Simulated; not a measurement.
# BaTe2, PBEsol: a self-consistent calculation at fixed positions

Program: an electronic-structure code (development build), plane waves with its own PAW datasets. The cell is a known structure type with other elements put in, then strained and with its atoms displaced. It was generated, and needn't be a real material.

## Input

Lengths are in Å, energies in eV and positions fractional. Keys for the starting density, mixing and convergence are left out.

```yaml
crystal:
  lattice:
    - [0.007768, 3.610568, 3.627094]
    - [3.65273, -0.00673, 3.641592]
    - [3.687472, 3.659808, -0.041472]
  atoms:
    - { symbol: Ba, position: [0.98587, 0.008437, 0.002664] }
    - { symbol: Te, position: [0.241936, 0.263306, 0.269447] }
    - { symbol: Te, position: [0.724033, 0.735612, 0.770003] }
kpoints:
  mp_grid: { grid: [4, 4, 4], shift: [0.0, 0.5, 0.5] }
magnetization:
  spin_polarized: false
scf:
  occupations: { method: fermi_dirac }
  lower_state_search: "off"
hamiltonian:
  pseudopotentials: { kind: paw }
  xc: pbesol
basis:
  ecutwfc: 420
```

## Result

- Free energy: -19667.1415 eV per cell, -6555.7138 eV per atom (its zero depends on the PAW datasets)
- Energy extrapolated to zero smearing: -19667.0790 eV per cell
- Valence electrons: 42
- k-points at the start of the run: 32
- Spin: not polarised

Electrons near each atom are the smooth valence density's integral over a sphere (radii in Å: Ba 1.40, Te 1.40). The spheres may overlap, only waves up to 11 Å⁻¹ are summed, and the values aren't ionic charges.

| Atom | Electrons |
|---|---|
| Ba 1 | 7.55 |
| Te 2 | 14.14 |
| Te 3 | 14.14 |

Long-wave Fourier components of the smooth valence density, as its integral over the cell times exp(-iG·r), in electrons:

| h k l | d, Å | Re | Im |
|---|---|---|---|
| 0 0 1 | 4.267 | 5.65 | -0.08 |
| 0 1 0 | 4.213 | 3.45 | -0.31 |
| 1 1 1 | 4.203 | 8.87 | 0.06 |
| 1 0 0 | 4.191 | 4.15 | 0.34 |
| 0 1 1 | 3.666 | -17.0 | 2.30 |
| 1 1 0 | 3.655 | -16.8 | -2.22 |
| 1 0 1 | 3.638 | -17.1 | 0.71 |
| 0 1 -1 | 2.598 | 18.6 | 1.98 |
| 1 0 -1 | 2.598 | 18.4 | 4.00 |
| 1 1 2 | 2.597 | 18.6 | -2.21 |
| 1 2 1 | 2.579 | 18.2 | -0.25 |
| 1 -1 0 | 2.567 | 18.4 | 2.00 |
| 2 1 1 | 2.559 | 18.1 | 1.73 |
| 0 1 2 | 2.223 | 2.63 | -0.44 |

This state isn't known to be the ground state.
